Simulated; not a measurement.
# GeMg2, a composed functional: a self-consistent calculation at fixed positions

Program: an electronic-structure code (development build), plane waves with its own PAW datasets. The cell is a known structure type with other elements put in, then strained and with its atoms displaced. It was generated, and needn't be a real material.

## Input

Lengths are in Å, energies in eV and positions fractional. Keys for the starting density, mixing and convergence are left out.

```yaml
crystal:
  lattice:
    - [0.020597, 3.142628, 3.075275]
    - [3.283491, -0.068856, 3.164728]
    - [3.206293, 3.154884, 0.008341]
  atoms:
    - { symbol: Ge, position: [0.085406, 0.929977, 0.982604] }
    - { symbol: Mg, position: [0.296033, 0.307373, 0.236913] }
    - { symbol: Mg, position: [0.70053, 0.777167, 0.736617] }
kpoints:
  mp_grid: { grid: [5, 5, 5], shift: [0.0, 0.5, 0.5] }
magnetization:
  spin_polarized: false
scf:
  occupations: { method: fermi_dirac }
  lower_state_search: "off"
hamiltonian:
  pseudopotentials: { kind: paw }
  xc: { exchange: r2scan, correlation: pbe }
basis:
  ecutwfc: 500
```

## Result

- Free energy: -8155.0163 eV per cell, -2718.3388 eV per atom (its zero depends on the PAW datasets)
- Energy extrapolated to zero smearing: -8155.0152 eV per cell
- Valence electrons: 34
- k-points at the start of the run: 63
- Spin: not polarised

Electrons near each atom are the smooth valence density's integral over a sphere (radii in Å: Ge 1.40, Mg 1.40). The spheres may overlap, only waves up to 11 Å⁻¹ are summed, and the values aren't ionic charges.

| Atom | Electrons |
|---|---|
| Ge 1 | 13.27 |
| Mg 2 | 9.00 |
| Mg 3 | 9.09 |

Long-wave Fourier components of the smooth valence density, as its integral over the cell times exp(-iG·r), in electrons:

| h k l | d, Å | Re | Im |
|---|---|---|---|
| 0 1 0 | 3.759 | 8.59 | 5.16 |
| 1 1 1 | 3.652 | 16.7 | -0.87 |
| 0 0 1 | 3.641 | 10.8 | 1.19 |
| 1 0 0 | 3.619 | 4.77 | -5.67 |
| 0 1 1 | 3.233 | -5.57 | 8.03 |
| 1 0 1 | 3.182 | -4.55 | -5.53 |
| 1 1 0 | 3.114 | -2.86 | 2.37 |
| 1 -1 0 | 2.287 | 16.1 | -3.28 |
| 1 2 1 | 2.278 | 17.1 | -1.15 |
| 0 1 -1 | 2.254 | 18.9 | -1.62 |
| 1 1 2 | 2.249 | 19.2 | -0.06 |
| 1 0 -1 | 2.209 | 17.7 | -5.53 |
| 2 1 1 | 2.198 | 15.9 | -5.42 |
| 0 2 1 | 1.971 | 5.77 | 5.02 |

This state isn't known to be the ground state.
